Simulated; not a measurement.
# CsSbF6, r2SCAN: a self-consistent calculation at fixed positions

Program: an electronic-structure code (development build), plane waves with its own PAW datasets. The cell matches entry 1529843 of the Crystallography Open Database, at 1.011 times its volume per atom.

## Input

Lengths are in Å, energies in eV and positions fractional. Keys for the starting density, mixing and convergence are left out.

```yaml
crystal:
  lattice:
    - [3.966632, 2.290138, 2.763865]
    - [-3.966632, 2.290138, 2.763865]
    - [0.0, -4.580275, 2.763865]
  atoms:
    - { symbol: Cs, position: [0.5, 0.5, 0.5] }
    - { symbol: Sb, position: [0.0, 0.0, 0.0] }
    - { symbol: F, position: [0.1993, 0.2839, 0.9179] }
    - { symbol: F, position: [0.9179, 0.1993, 0.2839] }
    - { symbol: F, position: [0.2839, 0.9179, 0.1993] }
    - { symbol: F, position: [0.8007, 0.7161, 0.0821] }
    - { symbol: F, position: [0.0821, 0.8007, 0.7161] }
    - { symbol: F, position: [0.7161, 0.0821, 0.8007] }
kpoints:
  mp_grid: { grid: [4, 4, 4], shift: [0.5, 0.5, 0.5] }
magnetization:
  spin_polarized: false
scf:
  occupations: { method: fermi_dirac }
  lower_state_search: "off"
hamiltonian:
  pseudopotentials: { kind: paw }
  xc: r2scan
basis:
  ecutwfc: 500
```

## Result

- Free energy: -17048.5652 eV per cell, -2131.0706 eV per atom (its zero depends on the PAW datasets)
- Energy extrapolated to zero smearing: -17048.5652 eV per cell
- Valence electrons: 66
- k-points at the start of the run: 12
- Spin: not polarised

Electrons near each atom are the smooth valence density's integral over a sphere (radii in Å: Cs 1.40, Sb 1.40, F 0.96). The spheres may overlap, only waves up to 11 Å⁻¹ are summed, and the values aren't ionic charges.

| Atom | Electrons |
|---|---|
| Cs 1 | 6.68 |
| Sb 2 | 14.46 |
| F 3 | 6.78 |
| F 4 | 6.78 |
| F 5 | 6.78 |
| F 6 | 6.78 |
| F 7 | 6.78 |
| F 8 | 6.78 |

Long-wave Fourier components of the smooth valence density, as the integral over the cell of the density times exp(-iG·r), in electrons:

| h k l | d, Å | Re | Im |
|---|---|---|---|
| 1 0 0 | 5.290 | 18.5 | 0.00 |
| 0 0 1 | 5.290 | 18.5 | 0.00 |
| 0 1 0 | 5.290 | 18.5 | 0.00 |
| 1 -1 0 | 3.967 | 14.9 | 0.00 |
| 1 0 -1 | 3.967 | 14.9 | 0.00 |
| 0 1 -1 | 3.967 | 14.9 | 0.00 |
| 0 1 1 | 3.550 | 14.2 | 0.00 |
| 1 0 1 | 3.550 | 14.2 | 0.00 |
| 1 1 0 | 3.550 | 14.2 | 0.00 |
| 1 -1 1 | 3.174 | 12.2 | 0.00 |
| 1 -1 -1 | 3.174 | 12.2 | 0.00 |
| 1 1 -1 | 3.174 | 12.2 | 0.00 |
| 1 1 1 | 2.764 | -20.0 | 0.00 |
| 2 0 0 | 2.645 | -2.20 | 0.00 |

This state isn't known to be the ground state.
